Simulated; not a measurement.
# Nb12Ru12Si12, a composed functional: a self-consistent calculation at fixed positions

Program: an electronic-structure code (development build), plane waves with its own PAW datasets. The cell is a slab in vacuum. It was generated, and needn't be a real material.

## Input

Lengths are in Å, energies in eV and positions fractional. Keys for the starting density, mixing and convergence are left out.

```yaml
crystal:
  lattice:
    - [7.425786, 0.0, 0.0]
    - [0.122016, -13.428467, 0.0]
    - [0.0, 0.0, 22.39482706]
  atoms:
    - { symbol: Nb, position: [0.188027, 0.15489, 0.39110826] }
    - { symbol: Nb, position: [0.173988, 0.682554, 0.47257054] }
    - { symbol: Nb, position: [0.163954, 0.222039, 0.55405114] }
    - { symbol: Nb, position: [0.651078, 0.452133, 0.43304267] }
    - { symbol: Nb, position: [0.676059, 0.98403, 0.52207459] }
    - { symbol: Nb, position: [0.638229, 0.521278, 0.58586339] }
    - { symbol: Nb, position: [0.345121, 0.914471, 0.43438826] }
    - { symbol: Nb, position: [0.33479, 0.45967, 0.51357471] }
    - { symbol: Nb, position: [0.318868, 0.016704, 0.60154811] }
    - { symbol: Nb, position: [0.84499, 0.677158, 0.38506623] }
    - { symbol: Nb, position: [0.816829, 0.208838, 0.46913418] }
    - { symbol: Nb, position: [0.848038, 0.764402, 0.5680928] }
    - { symbol: Ru, position: [0.554382, 0.107067, 0.40019634] }
    - { symbol: Ru, position: [0.564184, 0.621588, 0.4854413] }
    - { symbol: Ru, position: [0.557928, 0.165489, 0.57249239] }
    - { symbol: Ru, position: [0.064606, 0.496938, 0.41315811] }
    - { symbol: Ru, position: [0.048753, 0.046996, 0.50561844] }
    - { symbol: Ru, position: [0.064289, 0.597956, 0.57671057] }
    - { symbol: Ru, position: [0.934363, 0.867467, 0.45153156] }
    - { symbol: Ru, position: [0.925192, 0.410933, 0.51844949] }
    - { symbol: Ru, position: [0.930999, 0.937938, 0.605343] }
    - { symbol: Ru, position: [0.436988, 0.358274, 0.62044806] }
    - { symbol: Ru, position: [0.411665, 0.284267, 0.45684002] }
    - { symbol: Ru, position: [0.43057, 0.814646, 0.54474012] }
    - { symbol: Si, position: [0.620348, 0.804184, 0.45508702] }
    - { symbol: Si, position: [0.643919, 0.345536, 0.53548224] }
    - { symbol: Si, position: [0.65671, 0.253576, 0.37955194] }
    - { symbol: Si, position: [0.127079, 0.317252, 0.45177222] }
    - { symbol: Si, position: [0.113916, 0.8701, 0.52656335] }
    - { symbol: Si, position: [0.120664, 0.415328, 0.61599289] }
    - { symbol: Si, position: [0.891474, 0.057471, 0.41127929] }
    - { symbol: Si, position: [0.873102, 0.583229, 0.49654868] }
    - { symbol: Si, position: [0.866434, 0.11382, 0.58489833] }
    - { symbol: Si, position: [0.362484, 0.575334, 0.41004547] }
    - { symbol: Si, position: [0.3695, 0.09898, 0.49354049] }
    - { symbol: Si, position: [0.397636, 0.642736, 0.57783872] }
kpoints:
  mp_grid: { grid: [3, 2, 1], shift: [0.5, 0.0, 0.0] }
magnetization:
  spin_polarized: false
scf:
  occupations: { method: gaussian, width: 0.017 }
  lower_state_search: "off"
hamiltonian:
  pseudopotentials: { kind: paw }
  xc: { exchange: { b88: 0.88, rpbe: 0.12 }, correlation: lda }
efield:
  axis: 3
  dipole_correction: true
  amplitude: -0.276
basis:
  ecutwfc: 420
```

## Result

- Free energy: -134479.3394 eV per cell, -3735.5372 eV per atom (its zero depends on the PAW datasets)
- Energy extrapolated to zero smearing: -134479.3354 eV per cell
- Valence electrons: 396
- k-points at the start of the run: 4
- Spin: not polarised

Electrons near each atom are the smooth valence density's integral over a sphere (radii in Å: Nb 1.40, Ru 1.40, Si 1.40). The spheres may overlap, only waves up to 11 Å⁻¹ are summed, and the values aren't ionic charges.

| Atom | Electrons |
|---|---|
| Nb 1 | 11.22 |
| Nb 2 | 11.31 |
| Nb 3 | 11.24 |
| Nb 4 | 11.25 |
| Nb 5 | 11.21 |
| Nb 6 | 11.39 |
| Nb 7 | 11.14 |
| Nb 8 | 11.33 |
| Nb 9 | 11.10 |
| Nb 10 | 11.05 |
| Nb 11 | 11.47 |
| Nb 12 | 11.19 |
| Ru 13 | 15.31 |
| Ru 14 | 15.56 |
| Ru 15 | 15.19 |
| Ru 16 | 15.04 |
| Ru 17 | 15.48 |
| Ru 18 | 15.22 |
| Ru 19 | 15.30 |
| Ru 20 | 15.41 |
| Ru 21 | 15.24 |
| Ru 22 | 15.07 |
| Ru 23 | 15.46 |
| Ru 24 | 15.16 |
| Si 25 | 3.58 |
| Si 26 | 3.88 |
| Si 27 | 3.71 |
| Si 28 | 4.03 |
| Si 29 | 4.20 |
| Si 30 | 3.23 |
| Si 31 | 3.56 |
| Si 32 | 4.05 |
| Si 33 | 3.65 |
| Si 34 | 3.63 |
| Si 35 | 3.85 |
| Si 36 | 3.67 |

Long-wave Fourier components of the smooth valence density, as the integral over the cell of the density times exp(-iG·r), in electrons:

| h k l | d, Å | Re | Im |
|---|---|---|---|
| 0 0 1 | 22.395 | -353 | 7.70 |
| 0 1 0 | 13.428 | -0.57 | -16.0 |
| 0 1 1 | 11.517 | -1.49 | 12.8 |
| 0 1 -1 | 11.517 | 3.54 | 10.3 |
| 0 0 2 | 11.197 | 241 | -12.0 |
| 0 1 2 | 8.600 | 2.95 | -4.31 |
| 0 1 -2 | 8.600 | -7.79 | 2.06 |
| 0 0 3 | 7.465 | -109 | 11.3 |
| 1 0 0 | 7.426 | -1.66 | -2.91 |
| 1 0 1 | 7.048 | 5.00 | -2.65 |
| 1 0 -1 | 7.048 | -3.95 | 7.14 |
| 0 2 0 | 6.714 | 23.6 | -13.7 |
| 0 1 3 | 6.525 | -3.42 | -3.04 |
| 0 1 -3 | 6.525 | 12.6 | -14.2 |

This state isn't known to be the ground state.
